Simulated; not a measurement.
# Ca2Cu2F7, PBE: a self-consistent calculation at fixed positions

Program: an electronic-structure code (development build), plane waves with its own PAW datasets. The cell is a crystal's, with a point defect. It was generated, and needn't be a real material.

## Input

Lengths are in Å, energies in eV and positions fractional. Keys for the starting density, mixing and convergence are left out.

```yaml
crystal:
  lattice:
    - [0.006396, 5.372656, 0.098544]
    - [5.454628, 0.006396, 0.082077]
    - [2.651748, 2.594959, -5.125033]
  atoms:
    - { symbol: Ca, position: [0.251262, 0.214449, 0.501569] }
    - { symbol: Ca, position: [0.767978, 0.716495, 0.518239] }
    - { symbol: Cu, position: [0.480617, 0.973659, 0.002753] }
    - { symbol: Cu, position: [0.973462, 0.498009, 0.024421] }
    - { symbol: F, position: [0.842082, 0.303923, 0.739246] }
    - { symbol: F, position: [0.306226, 0.461612, 0.736561] }
    - { symbol: F, position: [0.448099, 0.966642, 0.714214] }
    - { symbol: F, position: [0.941984, 0.787893, 0.769002] }
    - { symbol: F, position: [0.679345, 0.566492, 0.271539] }
    - { symbol: F, position: [0.211537, 0.704268, 0.241791] }
    - { symbol: F, position: [0.525856, 0.028411, 0.253446] }
kpoints:
  mp_grid: { grid: [4, 4, 4], shift: [0.0, 0.5, 0.5] }
magnetization:
  spin_polarized: false
scf:
  occupations: { method: fermi_dirac }
  lower_state_search: "off"
hamiltonian:
  pseudopotentials: { kind: paw }
  xc: pbe
total_charge: 1
basis:
  ecutwfc: 420
```

## Result

- Free energy: -22556.3242 eV per cell, -2050.5749 eV per atom (its zero depends on the PAW datasets)
- Energy extrapolated to zero smearing: -22556.2025 eV per cell
- Valence electrons: 106
- k-points at the start of the run: 32
- Spin: not polarised

Electrons near each atom are the smooth valence density's integral over a sphere (radii in Å: Ca 1.40, Cu 1.40, F 0.96). The spheres may overlap, only waves up to 11 Å⁻¹ are summed, and the values aren't ionic charges.

| Atom | Electrons |
|---|---|
| Ca 1 | 8.53 |
| Ca 2 | 8.48 |
| Cu 3 | 19.18 |
| Cu 4 | 18.63 |
| F 5 | 6.67 |
| F 6 | 6.65 |
| F 7 | 6.72 |
| F 8 | 6.74 |
| F 9 | 6.70 |
| F 10 | 6.74 |
| F 11 | 6.70 |

Long-wave Fourier components of the smooth valence density, as its integral over the cell times exp(-iG·r), in electrons:

| h k l | d, Å | Re | Im |
|---|---|---|---|
| 0 0 1 | 5.211 | 15.9 | 4.67 |
| 0 1 0 | 4.892 | -2.24 | 10.3 |
| 1 0 0 | 4.846 | -5.76 | 0.91 |
| 0 1 1 | 4.773 | 6.91 | 6.22 |
| 1 0 1 | 4.704 | 2.24 | 7.41 |
| 1 1 1 | 3.829 | -21.6 | -2.29 |
| 1 -1 0 | 3.823 | -31.1 | -8.49 |
| 1 1 0 | 3.157 | -41.9 | -5.63 |
| 1 -1 -1 | 3.090 | -34.4 | -4.38 |
| 1 -1 1 | 3.075 | -43.1 | 6.77 |
| 1 1 2 | 3.018 | -38.6 | -4.67 |
| 0 1 -1 | 2.971 | -6.15 | 0.61 |
| 1 0 -1 | 2.966 | 0.90 | -5.30 |
| 0 1 2 | 2.891 | 1.91 | -1.87 |

This state isn't known to be the ground state.
